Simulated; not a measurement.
# V4In8, PBE with spin-orbit coupling: a self-consistent calculation at fixed positions

Program: an electronic-structure code (development build), plane waves with its own PAW datasets. The cell is a known structure type with other elements put in, at an estimated volume. It was generated, and needn't be a real material.

## Input

Lengths are in Å, energies in eV and positions fractional. Keys for the starting density, mixing and convergence are left out.

```yaml
crystal:
  lattice:
    - [5.784301, 0.0, 0.0]
    - [0.0, 3.219025, 0.0]
    - [0.0, 0.0, 12.955288]
  atoms:
    - { symbol: V, position: [0.5414, 0.0, 0.9851] }
    - { symbol: V, position: [0.4586, 0.5, 0.4851] }
    - { symbol: V, position: [0.9005, 0.5, 0.0] }
    - { symbol: V, position: [0.0995, 0.0, 0.5] }
    - { symbol: In, position: [0.2941, 0.5, 0.0965] }
    - { symbol: In, position: [0.7059, 0.0, 0.5965] }
    - { symbol: In, position: [0.3559, 0.0, 0.3449] }
    - { symbol: In, position: [0.6441, 0.5, 0.8449] }
    - { symbol: In, position: [0.8517, 0.5, 0.3893] }
    - { symbol: In, position: [0.1483, 0.0, 0.8893] }
    - { symbol: In, position: [0.8002, 0.0, 0.14] }
    - { symbol: In, position: [0.1998, 0.5, 0.64] }
kpoints:
  mp_grid: { grid: [3, 6, 2], shift: [0.0, 0.5, 0.0] }
magnetization:
  noncollinear: true
  spin_orbit: true
scf:
  occupations: { method: fermi_dirac }
hamiltonian:
  pseudopotentials: { kind: paw_fr }
  xc: pbe
basis:
  ecutwfc: 420
```

## Result

- Free energy: -56438.2435 eV per cell, -4703.1870 eV per atom (its zero depends on the PAW datasets)
- Energy extrapolated to zero smearing: -56438.0071 eV per cell
- Valence electrons: 156
- k-points at the start of the run: 12
- Spin: spinor wavefunctions, with every site's spin moment under 0.01 μB

Electrons near each atom are the smooth valence density's integral over a sphere (radii in Å: V 1.40, In 1.40). The spheres may overlap, only waves up to 11 Å⁻¹ are summed, and the values aren't ionic charges.

| Atom | Electrons |
|---|---|
| V 1 | 12.67 |
| V 2 | 12.67 |
| V 3 | 12.68 |
| V 4 | 12.68 |
| In 5 | 11.66 |
| In 6 | 11.66 |
| In 7 | 11.70 |
| In 8 | 11.70 |
| In 9 | 11.66 |
| In 10 | 11.66 |
| In 11 | 11.70 |
| In 12 | 11.70 |

Long-wave Fourier components of the smooth valence density, as its integral over the cell times exp(-iG·r), in electrons:

| h k l | d, Å | Re | Im |
|---|---|---|---|
| 0 0 2 | 6.478 | 45.8 | 4.24 |
| 1 0 0 | 5.784 | -3.22 | 0.00 |
| 1 0 1 | 5.282 | 0.48 | 11.2 |
| 1 0 -1 | 5.282 | -0.48 | 11.2 |
| 1 0 2 | 4.314 | 0.63 | -4.42 |
| 1 0 -2 | 4.314 | 0.63 | 4.42 |
| 1 0 3 | 3.460 | -0.43 | -0.86 |
| 1 0 -3 | 3.460 | 0.43 | -0.86 |
| 0 0 4 | 3.239 | -19.7 | -3.56 |
| 0 1 1 | 3.124 | 0.26 | -4.35 |
| 0 1 -1 | 3.124 | 0.26 | 4.35 |
| 2 0 0 | 2.892 | -12.6 | 0.00 |
| 1 0 4 | 2.826 | -4.18 | 7.62 |
| 1 0 -4 | 2.826 | -4.18 | -7.62 |

This state isn't known to be the ground state.
